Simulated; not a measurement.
# Ta2V4, PBE +U with spin-orbit coupling: a self-consistent calculation at fixed positions

Program: an electronic-structure code (development build), plane waves with its own PAW datasets. The cell matches entry 1527465 of the Crystallography Open Database, at 1.000 times its volume per atom.

## Input

Lengths are in Å, energies in eV and positions fractional. Keys for the starting density, mixing and convergence are left out.

```yaml
crystal:
  lattice:
    - [0.0, 3.579647, 3.579647]
    - [3.579647, 0.0, 3.579647]
    - [3.579647, 3.579647, 0.0]
  atoms:
    - { symbol: Ta, position: [0.0, 0.0, 0.0] }
    - { symbol: Ta, position: [0.25, 0.25, 0.25] }
    - { symbol: V, position: [0.625, 0.625, 0.625], spin: 2, spin_axis: [0.43261, 0.30538, 0.84829] }
    - { symbol: V, position: [0.125, 0.625, 0.625], spin: 2, spin_axis: [-0.36225, -0.02186, -0.93183] }
    - { symbol: V, position: [0.625, 0.625, 0.125], spin: 2, spin_axis: [0.63411, -0.28347, 0.71941] }
    - { symbol: V, position: [0.625, 0.125, 0.625], spin: 2, spin_axis: [0.17364, 0.90234, 0.3945] }
kpoints:
  mp_grid: { grid: [4, 4, 4], shift: [0.0, 0.0, 0.0] }
magnetization:
  noncollinear: true
  spin_orbit: true
scf:
  occupations: { method: gaussian, width: 0.2616 }
hamiltonian:
  pseudopotentials: { kind: paw_fr }
  xc: pbe
  hubbard:
    projectors: all-electron-ortho-atomic
    sites: [{ species: V, l: d, u_eff: 3.89 }]
basis:
  ecutwfc: 420
```

## Result

- Free energy: -31543.9667 eV per cell, -5257.3278 eV per atom (its zero depends on the PAW datasets)
- Energy extrapolated to zero smearing: -31543.9006 eV per cell
- Valence electrons: 78
- k-points at the start of the run: 36
- Spin: spinor wavefunctions
- Total spin moment of the cell: about (0.0, 0.0, 0.0) μB

Electrons near each atom are the smooth valence density's integral over a sphere (radii in Å: Ta 1.40, V 1.40). The spheres may overlap, only waves up to 11 Å⁻¹ are summed, and the values aren't ionic charges. The spin moments are the program's own, under a smooth weight round each atom that overlaps its neighbours', so an atom can show some of a neighbour's spin and they needn't add up to the total.

| Atom | Electrons | Spin moment (x, y, z), μB |
|---|---|---|
| Ta 1 | 11.15 | 0.00, 0.00, 0.00 |
| Ta 2 | 11.15 | 0.00, 0.00, 0.00 |
| V 3 | 12.58 | 1.18, 1.18, 1.18 |
| V 4 | 12.58 | 1.18, -1.18, -1.18 |
| V 5 | 12.58 | -1.18, -1.18, 1.18 |
| V 6 | 12.58 | -1.18, 1.18, -1.18 |

Eigenvalues of the Hubbard occupation matrices (spin and orbital together):

- V 3 3d: 0.10 0.10 0.12 0.13 0.13 0.57 0.67 0.68 0.69 0.76
- V 4 3d: 0.10 0.10 0.12 0.13 0.13 0.57 0.67 0.68 0.69 0.76
- V 5 3d: 0.10 0.10 0.12 0.13 0.13 0.57 0.67 0.68 0.69 0.76
- V 6 3d: 0.10 0.10 0.12 0.13 0.13 0.57 0.67 0.68 0.69 0.76

Long-wave Fourier components of the smooth valence density, as its integral over the cell times exp(-iG·r), in electrons:

| h k l | d, Å | Re | Im |
|---|---|---|---|
| 0 1 0 | 4.133 | -5.43 | 5.43 |
| 1 0 0 | 4.133 | -5.43 | 5.43 |
| 0 0 1 | 4.133 | -5.43 | 5.43 |
| 1 1 1 | 4.133 | -5.43 | -5.43 |
| 0 1 -1 | 2.531 | 10.4 | 0.00 |
| 1 0 -1 | 2.531 | 10.4 | 0.00 |
| 1 2 1 | 2.531 | 10.4 | 0.00 |
| 1 -1 0 | 2.531 | 10.4 | 0.00 |
| 2 1 1 | 2.531 | 10.4 | 0.00 |
| 1 1 2 | 2.531 | 10.4 | 0.00 |
| 0 2 1 | 2.159 | 12.7 | 12.7 |
| 1 1 -1 | 2.159 | 12.7 | -12.7 |
| 1 2 0 | 2.159 | 12.7 | 12.7 |
| 1 -1 1 | 2.159 | 12.7 | -12.7 |

This state isn't known to be the ground state.
